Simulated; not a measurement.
# Ru2F6, r2SCAN +U: a self-consistent calculation at fixed positions

Program: an electronic-structure code (development build), plane waves with its own PAW datasets. The cell is a known structure type with other elements put in, at an estimated volume. It was generated, and needn't be a real material.

## Input

Lengths are in Å, energies in eV and positions fractional. Keys for the starting density, mixing and convergence are left out.

```yaml
crystal:
  lattice:
    - [0.0, 3.97958351, 3.97958351]
    - [3.97958351, 0.0, 3.97958351]
    - [3.97958351, 3.97958351, 0.0]
  symmetry: { detect: false, time_reversal: true }
  atoms:
    - { symbol: Ru, position: [0.0, 0.0, 0.0], spin: 5.0 }
    - { symbol: Ru, position: [0.5, 0.5, 0.5], spin: 5.0 }
    - { symbol: F, position: [0.75, 0.25, 0.25] }
    - { symbol: F, position: [0.25, 0.75, 0.75] }
    - { symbol: F, position: [0.25, 0.75, 0.25] }
    - { symbol: F, position: [0.75, 0.25, 0.75] }
    - { symbol: F, position: [0.25, 0.25, 0.75] }
    - { symbol: F, position: [0.75, 0.75, 0.25] }
kpoints:
  mp_grid: { grid: [4, 4, 4], shift: [0.0, 0.0, 0.0] }
magnetization:
  spin_polarized: true
scf:
  occupations: { method: fermi_dirac, width: 0.0872 }
hamiltonian:
  pseudopotentials: { kind: paw }
  xc: r2scan
  hubbard:
    projectors: all-electron-ortho-atomic
    sites: [{ species: Ru, l: d, u_eff: 1.2 }]
basis:
  ecutwfc: 500
```

## Result

- Free energy: -16634.9533 eV per cell, -2079.3692 eV per atom (its zero depends on the PAW datasets)
- Energy extrapolated to zero smearing: -16634.9497 eV per cell
- Valence electrons: 74
- k-points at the start of the run: 36
- Spin: collinear
- Total spin moment of the cell: about 2.0 μB

Electrons near each atom are the smooth valence density's integral over a sphere (radii in Å: Ru 1.40, F 0.96). The spheres may overlap, only waves up to 11 Å⁻¹ are summed, and the values aren't ionic charges. The spin moments are the program's own, from other spheres that don't overlap.

| Atom | Electrons | Spin moment, μB |
|---|---|---|
| Ru 1 | 15.25 | 0.65 |
| Ru 2 | 15.25 | 0.65 |
| F 3 | 6.78 | 0.04 |
| F 4 | 6.78 | 0.04 |
| F 5 | 6.78 | 0.04 |
| F 6 | 6.78 | 0.04 |
| F 7 | 6.78 | 0.04 |
| F 8 | 6.78 | 0.04 |

Long-wave Fourier components of the smooth valence density, as its integral over the cell times exp(-iG·r), in electrons:

| h k l | d, Å | Re | Im |
|---|---|---|---|
| 0 1 0 | 4.595 | -0.03 | 0.00 |
| 1 0 0 | 4.595 | 0.03 | 0.00 |
| 0 1 1 | 3.980 | 35.1 | 0.00 |
| 1 0 1 | 3.980 | 35.1 | 0.00 |
| 1 1 0 | 3.980 | 35.1 | 0.00 |
| 1 -1 0 | 2.814 | 7.28 | 0.00 |
| 0 1 -1 | 2.814 | 7.29 | 0.00 |
| 1 0 -1 | 2.814 | 7.29 | 0.00 |
| 1 2 1 | 2.814 | 7.18 | 0.00 |
| 2 1 1 | 2.814 | 7.18 | 0.00 |
| 1 1 2 | 2.814 | 7.17 | 0.00 |
| 0 2 1 | 2.400 | -0.12 | 0.00 |
| 1 2 0 | 2.400 | -0.11 | 0.00 |
| 1 -1 1 | 2.400 | 0.03 | 0.00 |

This state isn't known to be the ground state.
